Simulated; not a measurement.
# PtCs2Br6, PBE with spin-orbit coupling: a self-consistent calculation at fixed positions

Program: an electronic-structure code (development build), plane waves with its own PAW datasets. The cell is a known structure type with other elements put in, at an estimated volume. It was generated, and needn't be a real material.

## Input

Lengths are in Å, energies in eV and positions fractional. Keys for the starting density, mixing and convergence are left out.

```yaml
crystal:
  lattice:
    - [0.0, 5.32668, 5.32668]
    - [5.32668, 0.0, 5.32668]
    - [5.32668, 5.32668, 0.0]
  atoms:
    - { symbol: Pt, position: [0.0, 0.0, 0.0] }
    - { symbol: Cs, position: [0.25, 0.25, 0.25] }
    - { symbol: Cs, position: [0.75, 0.75, 0.75] }
    - { symbol: Br, position: [0.76, 0.24, 0.24] }
    - { symbol: Br, position: [0.24, 0.76, 0.24] }
    - { symbol: Br, position: [0.24, 0.76, 0.76] }
    - { symbol: Br, position: [0.76, 0.24, 0.76] }
    - { symbol: Br, position: [0.24, 0.24, 0.76] }
    - { symbol: Br, position: [0.76, 0.76, 0.24] }
kpoints:
  mp_grid: { grid: [3, 3, 3], shift: [0.0, 0.0, 0.0] }
magnetization:
  noncollinear: true
  spin_orbit: true
scf:
  occupations: { method: methfessel_paxton, width: 0.0105 }
hamiltonian:
  pseudopotentials: { kind: paw_fr }
  xc: pbe
basis:
  ecutwfc: 420
```

## Result

- Free energy: -40618.3594 eV per cell, -4513.1510 eV per atom (its zero depends on the PAW datasets)
- Energy extrapolated to zero smearing: -40618.3594 eV per cell
- Valence electrons: 78
- k-points at the start of the run: 4
- Spin: spinor wavefunctions, with every site's spin moment under 0.01 μB

Electrons near each atom are the smooth valence density's integral over a sphere (radii in Å: Pt 1.40, Cs 1.40, Br 1.40). The spheres may overlap, only waves up to 11 Å⁻¹ are summed, and the values aren't ionic charges.

| Atom | Electrons |
|---|---|
| Pt 1 | 16.81 |
| Cs 2 | 6.69 |
| Cs 3 | 6.69 |
| Br 4 | 6.04 |
| Br 5 | 6.04 |
| Br 6 | 6.04 |
| Br 7 | 6.04 |
| Br 8 | 6.04 |
| Br 9 | 6.04 |

Long-wave Fourier components of the smooth valence density, as its integral over the cell times exp(-iG·r), in electrons:

| h k l | d, Å | Re | Im |
|---|---|---|---|
| 0 0 1 | 6.151 | 17.8 | 0.00 |
| 0 1 0 | 6.151 | 17.8 | 0.00 |
| 1 0 0 | 6.151 | 17.8 | 0.00 |
| 1 1 1 | 6.151 | 17.8 | 0.00 |
| 0 1 1 | 5.327 | 13.4 | 0.00 |
| 1 0 1 | 5.327 | 13.4 | 0.00 |
| 1 1 0 | 5.327 | 13.4 | 0.00 |
| 0 1 -1 | 3.767 | 13.4 | 0.00 |
| 1 0 -1 | 3.767 | 13.4 | 0.00 |
| 1 1 2 | 3.767 | 13.4 | 0.00 |
| 1 2 1 | 3.767 | 13.4 | 0.00 |
| 1 -1 0 | 3.767 | 13.4 | 0.00 |
| 2 1 1 | 3.767 | 13.4 | 0.00 |
| 0 1 2 | 3.212 | 11.0 | 0.00 |

This state isn't known to be the ground state.
